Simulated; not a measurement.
# C2OH3I3, PBE: a self-consistent calculation at fixed positions

Program: an electronic-structure code (development build), plane waves with its own PAW datasets. The system is an isolated atom, molecule or cluster in a periodic box.

## Input

Lengths are in Å, energies in eV and positions fractional. Keys for the starting density, mixing and convergence are left out.

```yaml
crystal:
  lattice:
    - [12.871007, 0.0, 0.0]
    - [0.0, 12.85442, 0.0]
    - [0.0, 0.0, 11.928536]
  atoms:
    - { symbol: C, position: [0.598864364, 0.409425664, 0.466503013] }
    - { symbol: O, position: [0.544052349, 0.496823273, 0.422560635] }
    - { symbol: C, position: [0.436222652, 0.507449097, 0.450761204] }
    - { symbol: H, position: [0.54801393, 0.343408573, 0.480737451] }
    - { symbol: H, position: [0.635008582, 0.431010833, 0.541189269] }
    - { symbol: H, position: [0.657033962, 0.383900151, 0.405612814] }
    - { symbol: I, position: [0.342966038, 0.389237809, 0.37006369] }
    - { symbol: I, position: [0.385633836, 0.656591427, 0.398473137] }
    - { symbol: I, position: [0.412638048, 0.492688203, 0.62993631] }
kpoints:
  mp_grid: { grid: [1, 1, 1], shift: [0.0, 0.0, 0.0] }
magnetization:
  spin_polarized: false
scf:
  occupations: { method: fermi_dirac }
  lower_state_search: "off"
hamiltonian:
  pseudopotentials: { kind: paw }
  xc: pbe
total_charge: 1
basis:
  ecutwfc: 420
```

## Result

- Free energy: -23646.9537 eV per cell, -2627.4393 eV per atom (its zero depends on the PAW datasets)
- Energy extrapolated to zero smearing: -23646.8355 eV per cell
- Valence electrons: 67
- k-points at the start of the run: 1
- Spin: not polarised

Electrons near each atom are the smooth valence density's integral over a sphere (radii in Å: C 1.06, O 0.95, H 0.66, I 1.40). The spheres may overlap, only waves up to 11 Å⁻¹ are summed, and the values aren't ionic charges.

| Atom | Electrons |
|---|---|
| C 1 | 4.80 |
| O 2 | 5.89 |
| C 3 | 4.05 |
| H 4 | 0.89 |
| H 5 | 0.94 |
| H 6 | 0.86 |
| I 7 | 15.02 |
| I 8 | 15.03 |
| I 9 | 15.02 |

Long-wave Fourier components of the smooth valence density, as its integral over the cell times exp(-iG·r), in electrons:

| h k l | d, Å | Re | Im |
|---|---|---|---|
| 1 0 0 | 12.871 | -49.3 | -28.5 |
| 0 1 0 | 12.854 | -52.7 | -1.40 |
| 0 0 1 | 11.928 | -50.2 | -14.7 |
| 1 1 0 | 9.095 | 41.6 | 19.9 |
| 1 -1 0 | 9.095 | 37.4 | 21.5 |
| 1 0 1 | 8.749 | 28.9 | 27.2 |
| 1 0 -1 | 8.749 | 46.0 | 11.0 |
| 0 1 1 | 8.744 | 39.7 | 7.71 |
| 0 1 -1 | 8.744 | 39.2 | -6.89 |
| 1 1 1 | 7.233 | -30.7 | -15.8 |
| 1 1 -1 | 7.233 | -35.1 | -9.68 |
| 1 -1 1 | 7.233 | -21.7 | -17.9 |
| 1 -1 -1 | 7.233 | -32.5 | -10.9 |
| 2 0 0 | 6.436 | 11.6 | 35.2 |

This state isn't known to be the ground state.
